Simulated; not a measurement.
# F24In7, a composed functional: a self-consistent calculation at fixed positions

Program: an electronic-structure code (development build), plane waves with its own PAW datasets. The cell is a crystal's, with a point defect. It was generated, and needn't be a real material.

## Input

Lengths are in Å, energies in eV and positions fractional. Keys for the starting density, mixing and convergence are left out.

```yaml
crystal:
  lattice:
    - [-4.995168, -6.532505, -3.995697]
    - [-7.784779, 2.335884, -3.941107]
    - [7.852221, 2.52407, -3.955181]
  atoms:
    - { symbol: F, position: [0.040247, 0.458107, 0.250522] }
    - { symbol: F, position: [0.041948, 0.957145, 0.739853] }
    - { symbol: F, position: [0.532182, 0.449095, 0.747609] }
    - { symbol: F, position: [0.542592, 0.951984, 0.245522] }
    - { symbol: F, position: [0.264227, 0.037726, 0.046727] }
    - { symbol: F, position: [0.236879, 0.556177, 0.541076] }
    - { symbol: F, position: [0.748733, 0.048876, 0.542525] }
    - { symbol: F, position: [0.744757, 0.540881, 0.039544] }
    - { symbol: F, position: [0.457137, 0.249307, 0.456008] }
    - { symbol: F, position: [0.462592, 0.748972, 0.959724] }
    - { symbol: F, position: [0.961113, 0.246049, 0.956972] }
    - { symbol: F, position: [0.959832, 0.74694, 0.454608] }
    - { symbol: F, position: [0.461645, 0.037259, 0.749118] }
    - { symbol: F, position: [0.4576, 0.545258, 0.247886] }
    - { symbol: F, position: [0.960041, 0.044246, 0.251887] }
    - { symbol: F, position: [0.957753, 0.544123, 0.751392] }
    - { symbol: F, position: [0.251817, 0.45283, 0.964775] }
    - { symbol: F, position: [0.254425, 0.965131, 0.461111] }
    - { symbol: F, position: [0.751056, 0.462743, 0.458592] }
    - { symbol: F, position: [0.761441, 0.946669, 0.959826] }
    - { symbol: F, position: [0.037863, 0.258862, 0.537341] }
    - { symbol: F, position: [0.044589, 0.741097, 0.037393] }
    - { symbol: F, position: [0.540764, 0.250206, 0.042641] }
    - { symbol: F, position: [0.543369, 0.742974, 0.540705] }
    - { symbol: In, position: [0.001806, 0.496998, 0.498587] }
    - { symbol: In, position: [0.503338, 0.997669, 0.499384] }
    - { symbol: In, position: [0.495577, 0.507341, 0.997485] }
    - { symbol: In, position: [0.99564, 0.002976, 0.50427] }
    - { symbol: In, position: [0.989253, 0.495041, 0.995965] }
    - { symbol: In, position: [0.501564, 0.007005, 0.996119] }
    - { symbol: In, position: [0.498375, 0.506046, 0.506108] }
kpoints:
  mp_grid: { grid: [3, 3, 3], shift: [0.5, 0.0, 0.5] }
magnetization:
  spin_polarized: false
scf:
  occupations: { method: fermi_dirac }
  lower_state_search: "off"
hamiltonian:
  pseudopotentials: { kind: paw }
  xc: { exchange: r2scan, correlation: pbe }
total_charge: -1
basis:
  ecutwfc: 500
```

## Result

- Free energy: -58693.7984 eV per cell, -1893.3483 eV per atom (its zero depends on the PAW datasets)
- Energy extrapolated to zero smearing: -58693.5586 eV per cell
- Valence electrons: 260
- k-points at the start of the run: 14
- Spin: not polarised

Electrons near each atom are the smooth valence density's integral over a sphere (radii in Å: F 0.96, In 1.40). The spheres may overlap, only waves up to 11 Å⁻¹ are summed, and the values aren't ionic charges.

| Atom | Electrons |
|---|---|
| F 1 | 6.69 |
| F 2 | 6.59 |
| F 3 | 6.70 |
| F 4 | 6.67 |
| F 5 | 6.56 |
| F 6 | 6.69 |
| F 7 | 6.69 |
| F 8 | 6.70 |
| F 9 | 6.69 |
| F 10 | 6.69 |
| F 11 | 6.58 |
| F 12 | 6.69 |
| F 13 | 6.70 |
| F 14 | 6.68 |
| F 15 | 6.54 |
| F 16 | 6.67 |
| F 17 | 6.66 |
| F 18 | 6.67 |
| F 19 | 6.69 |
| F 20 | 6.55 |
| F 21 | 6.69 |
| F 22 | 6.54 |
| F 23 | 6.69 |
| F 24 | 6.70 |
| In 25 | 10.92 |
| In 26 | 10.85 |
| In 27 | 10.90 |
| In 28 | 10.93 |
| In 29 | 10.93 |
| In 30 | 10.95 |
| In 31 | 10.85 |

Long-wave Fourier components of the smooth valence density, as its integral over the cell times exp(-iG·r), in electrons:

| h k l | d, Å | Re | Im |
|---|---|---|---|
| 1 0 0 | 7.608 | -11.3 | 0.65 |
| 0 0 1 | 7.598 | -11.4 | 0.64 |
| 0 1 0 | 7.505 | -12.0 | 0.64 |
| 1 1 -1 | 7.353 | -10.7 | -0.99 |
| 1 0 -1 | 6.530 | -11.9 | 0.12 |
| 0 1 -1 | 6.506 | -10.8 | -0.20 |
| 1 1 0 | 6.486 | -11.9 | -0.87 |
| 1 0 1 | 4.676 | -11.5 | 0.34 |
| 1 -1 0 | 4.648 | -10.6 | 1.28 |
| 0 1 1 | 4.636 | -9.94 | -0.06 |
| 1 1 -2 | 4.571 | -10.4 | 2.03 |
| 2 1 -1 | 4.568 | -10.3 | -1.29 |
| 1 2 -1 | 4.515 | -10.6 | 0.44 |
| 1 -1 1 | 3.975 | -6.77 | -0.51 |

This state isn't known to be the ground state.
